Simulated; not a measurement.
# Lu2Ge4, r2SCANh: a self-consistent calculation at fixed positions

Program: an electronic-structure code (development build), plane waves with its own PAW datasets. The cell is a known structure type with other elements put in, then strained and with its atoms displaced. It was generated, and needn't be a real material.

## Input

Lengths are in Å, energies in eV and positions fractional. Keys for the starting density, mixing and convergence are left out.

```yaml
crystal:
  lattice:
    - [3.852371, -0.09779, -0.00763]
    - [2.118476, -8.032401, 0.22272]
    - [0.00737, 0.111269, -3.959036]
  atoms:
    - { symbol: Lu, position: [0.161121, 0.781288, 0.774738] }
    - { symbol: Lu, position: [0.850211, 0.208513, 0.218931] }
    - { symbol: Ge, position: [0.743464, 0.486332, 0.746446] }
    - { symbol: Ge, position: [0.303282, 0.464231, 0.297263] }
    - { symbol: Ge, position: [0.473069, 0.077839, 0.747664] }
    - { symbol: Ge, position: [0.514428, 0.931949, 0.242231] }
kpoints:
  mp_grid: { grid: [3, 2, 3], shift: [0, 0, 0] }
magnetization:
  spin_polarized: false
scf:
  occupations: { method: cold, width: 0.0116 }
hamiltonian:
  pseudopotentials: { kind: paw }
  xc: r2scanh
basis:
  ecutwfc: 500
```

## Result

The hybrid ran on the mesh above. Its free energy and density were then corrected to a 5×3×5 mesh, by adding the change that an r2SCAN run showed between the two meshes.

- Free energy: -46695.7617 eV per cell, -7782.6269 eV per atom (its zero depends on the PAW datasets)
- Valence electrons: 106
- k-points at the start of the run: 10
- Spin: not polarised

Electrons near each atom are the smooth valence density's integral over a sphere (radii in Å: Lu 1.40, Ge 1.40). The spheres may overlap, only waves up to 11 Å⁻¹ are summed, and the values aren't ionic charges.

| Atom | Electrons |
|---|---|
| Lu 1 | 22.85 |
| Lu 2 | 23.04 |
| Ge 3 | 12.99 |
| Ge 4 | 13.08 |
| Ge 5 | 13.38 |
| Ge 6 | 13.40 |

Long-wave Fourier components of the smooth valence density, as its integral over the cell times exp(-iG·r), in electrons:

| h k l | d, Å | Re | Im |
|---|---|---|---|
| 0 1 0 | 7.966 | 8.22 | -4.47 |
| 0 2 0 | 3.983 | -0.93 | 3.60 |
| 0 0 1 | 3.954 | 3.79 | 0.55 |
| 1 1 0 | 3.784 | 18.0 | -0.34 |
| 1 0 0 | 3.700 | -4.09 | -0.93 |
| 0 1 -1 | 3.625 | 33.3 | 2.43 |
| 0 1 1 | 3.465 | -22.5 | -1.74 |
| 1 2 0 | 3.193 | -19.8 | -0.04 |
| 1 -1 0 | 3.046 | -34.9 | -1.04 |
| 0 2 -1 | 2.889 | -10.6 | -0.63 |
| 1 1 -1 | 2.744 | 4.16 | -3.20 |
| 0 2 1 | 2.730 | -4.64 | -2.05 |
| 1 0 1 | 2.727 | 15.1 | 4.52 |
| 1 1 1 | 2.724 | 5.13 | -2.64 |

This state isn't known to be the ground state.
